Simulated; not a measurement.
# Si2Ir2As, a composed functional: a self-consistent calculation at fixed positions

Program: an electronic-structure code (development build), plane waves with its own PAW datasets. The cell is a known structure type with other elements put in, at an estimated volume. It was generated, and needn't be a real material.

## Input

Lengths are in Å, energies in eV and positions fractional. Keys for the starting density, mixing and convergence are left out.

```yaml
crystal:
  lattice:
    - [0.0, 3.902876, 0.0]
    - [3.902876, 0.0, 0.0]
    - [1.951438, 1.951438, -4.831699]
  atoms:
    - { symbol: Si, position: [0.375, 0.375, 0.25] }
    - { symbol: Si, position: [0.625, 0.625, 0.75] }
    - { symbol: Ir, position: [0.75, 0.25, 0.5] }
    - { symbol: Ir, position: [0.25, 0.75, 0.5] }
    - { symbol: As, position: [0.0, 0.0, 0.0] }
kpoints:
  mp_grid: { grid: [3, 3, 2], shift: [0, 0, 0] }
magnetization:
  spin_polarized: false
scf:
  occupations: { method: fermi_dirac, width: 0.1045 }
hamiltonian:
  pseudopotentials: { kind: paw }
  xc: { exchange: pbe, correlation: pbe, exx: { coeff: 0.106 } }
basis:
  ecutwfc: 420
```

## Result

The hybrid ran on the mesh above. Its free energy and density were then corrected to a 5×5×4 mesh, by adding the change that a PBE run showed between the two meshes.

- Free energy: -29998.8499 eV per cell, -5999.7700 eV per atom (its zero depends on the PAW datasets)
- Valence electrons: 57
- k-points at the start of the run: 8
- Spin: not polarised

Electrons near each atom are the smooth valence density's integral over a sphere (radii in Å: Si 1.40, Ir 1.40, As 1.40). The spheres may overlap, only waves up to 11 Å⁻¹ are summed, and the values aren't ionic charges.

| Atom | Electrons |
|---|---|
| Si 1 | 4.45 |
| Si 2 | 4.45 |
| Ir 3 | 16.59 |
| Ir 4 | 16.59 |
| As 5 | 13.71 |

Long-wave Fourier components of the smooth valence density, as its integral over the cell times exp(-iG·r), in electrons:

| h k l | d, Å | Re | Im |
|---|---|---|---|
| 0 0 1 | 4.832 | -14.8 | 0.00 |
| 0 1 0 | 3.619 | 8.72 | 0.00 |
| 0 1 1 | 3.619 | 8.72 | 0.00 |
| 1 0 0 | 3.619 | 8.72 | 0.00 |
| 1 0 1 | 3.619 | 8.72 | 0.00 |
| 1 1 1 | 2.760 | -7.29 | 0.00 |
| 1 -1 0 | 2.760 | -7.28 | 0.00 |
| 0 1 2 | 2.484 | 9.49 | 0.00 |
| 0 1 -1 | 2.484 | 9.50 | 0.00 |
| 1 0 2 | 2.484 | 9.49 | 0.00 |
| 1 0 -1 | 2.484 | 9.50 | 0.00 |
| 0 0 2 | 2.416 | 23.1 | 0.00 |
| 1 1 0 | 2.396 | 23.6 | 0.00 |
| 1 1 2 | 2.396 | 23.6 | 0.00 |

This state isn't known to be the ground state.
